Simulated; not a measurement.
# H2S2, PBE: a self-consistent calculation at fixed positions

Program: an electronic-structure code (development build), plane waves with its own PAW datasets. The cell is a known structure type with other elements put in, then strained and with its atoms displaced. It was generated, and needn't be a real material.

## Input

Lengths are in Å, energies in eV and positions fractional. Keys for the starting density, mixing and convergence are left out.

```yaml
crystal:
  lattice:
    - [3.211588, -0.123811, -0.138624]
    - [-0.123811, 3.221476, -0.025046]
    - [-0.246399, -0.044519, 5.684469]
  atoms:
    - { symbol: H, position: [0.063763, 0.481041, 0.162033] }
    - { symbol: H, position: [0.499978, 0.039628, 0.809907] }
    - { symbol: S, position: [0.990282, 0.520804, 0.696541] }
    - { symbol: S, position: [0.415666, 0.028328, 0.288852] }
kpoints:
  mp_grid: { grid: [6, 6, 3], shift: [0.0, 0.0, 0.5] }
magnetization:
  spin_polarized: false
scf:
  occupations: { method: fermi_dirac }
  lower_state_search: "off"
hamiltonian:
  pseudopotentials: { kind: paw }
  xc: pbe
basis:
  ecutwfc: 420
```

## Result

- Free energy: -1830.7092 eV per cell, -457.6773 eV per atom (its zero depends on the PAW datasets)
- Energy extrapolated to zero smearing: -1830.6536 eV per cell
- Valence electrons: 14
- k-points at the start of the run: 56
- Spin: not polarised

Electrons near each atom are the smooth valence density's integral over a sphere (radii in Å: H 0.66, S 1.32). The spheres may overlap, only waves up to 11 Å⁻¹ are summed, and the values aren't ionic charges.

| Atom | Electrons |
|---|---|
| H 1 | 0.43 |
| H 2 | 0.40 |
| S 3 | 4.80 |
| S 4 | 4.84 |

Long-wave Fourier components of the smooth valence density, as its integral over the cell times exp(-iG·r), in electrons:

| h k l | d, Å | Re | Im |
|---|---|---|---|
| 0 0 1 | 5.668 | -1.93 | -0.06 |
| 0 1 0 | 3.214 | -0.01 | -0.36 |
| 1 0 0 | 3.195 | 0.36 | -1.50 |
| 1 0 -1 | 2.894 | 1.25 | -3.13 |
| 0 0 2 | 2.834 | -4.27 | -0.44 |
| 0 1 -1 | 2.821 | 0.71 | 3.26 |
| 0 1 1 | 2.771 | -0.47 | -3.28 |
| 1 0 1 | 2.685 | -1.49 | 2.82 |
| 1 -1 0 | 2.360 | -3.23 | -1.08 |
| 1 0 -2 | 2.219 | -0.10 | 2.24 |
| 1 -1 -1 | 2.218 | 0.59 | 0.62 |
| 1 1 0 | 2.183 | -2.82 | -0.09 |
| 0 1 -2 | 2.148 | -0.38 | -1.47 |
| 1 -1 1 | 2.141 | 0.10 | 0.09 |

This state isn't known to be the ground state.
